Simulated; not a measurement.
# K2P2, HSE06: a self-consistent calculation at fixed positions

Program: an electronic-structure code (development build), plane waves with its own PAW datasets. The cell is a known structure type with other elements put in, at an estimated volume. It was generated, and needn't be a real material.

## Input

Lengths are in Å, energies in eV and positions fractional. Keys for the starting density, mixing and convergence are left out.

```yaml
crystal:
  lattice:
    - [2.226901, 3.857103, 0.0]
    - [-2.226901, 3.857103, 0.0]
    - [0.0, 0.0, 6.820342]
  atoms:
    - { symbol: K, position: [0.0, 0.0, 0.0] }
    - { symbol: K, position: [0.0, 0.0, 0.5] }
    - { symbol: P, position: [0.3333, 0.3334, 0.25] }
    - { symbol: P, position: [0.6666, 0.6667, 0.75] }
kpoints:
  mp_grid: { grid: [3, 3, 2], shift: [0, 0, 0] }
magnetization:
  spin_polarized: false
scf:
  occupations: { method: fermi_dirac }
hamiltonian:
  pseudopotentials: { kind: paw }
  xc: hse06
basis:
  ecutwfc: 420
```

## Result

The hybrid ran on the mesh above. Its free energy and density were then corrected to a 5×5×3 mesh, by adding the change that a PBE run showed between the two meshes.

- Free energy: -4585.0008 eV per cell, -1146.2502 eV per atom (its zero depends on the PAW datasets)
- Valence electrons: 28
- k-points at the start of the run: 8
- Spin: not polarised

Electrons near each atom are the smooth valence density's integral over a sphere (radii in Å: K 1.40, P 1.39). The spheres may overlap, only waves up to 11 Å⁻¹ are summed, and the values aren't ionic charges.

| Atom | Electrons |
|---|---|
| K 1 | 7.93 |
| K 2 | 7.93 |
| P 3 | 4.00 |
| P 4 | 4.00 |

Long-wave Fourier components of the smooth valence density, as its integral over the cell times exp(-iG·r), in electrons:

| h k l | d, Å | Re | Im |
|---|---|---|---|
| 0 1 0 | 3.857 | 9.50 | 0.00 |
| 1 0 0 | 3.857 | 9.50 | 0.00 |
| 1 1 0 | 3.857 | 9.50 | 0.00 |
| 0 0 2 | 3.410 | 6.64 | 0.00 |
| 0 1 1 | 3.357 | -3.64 | 0.00 |
| 0 1 -1 | 3.357 | 3.64 | 0.00 |
| 1 0 1 | 3.357 | -3.64 | 0.00 |
| 1 0 -1 | 3.357 | 3.64 | 0.00 |
| 1 1 1 | 3.357 | 3.64 | 0.00 |
| 1 1 -1 | 3.357 | -3.64 | 0.00 |
| 0 1 2 | 2.555 | 9.69 | 0.00 |
| 0 1 -2 | 2.555 | 9.69 | 0.00 |
| 1 0 2 | 2.555 | 9.69 | 0.00 |
| 1 0 -2 | 2.555 | 9.69 | 0.00 |

This state isn't known to be the ground state.
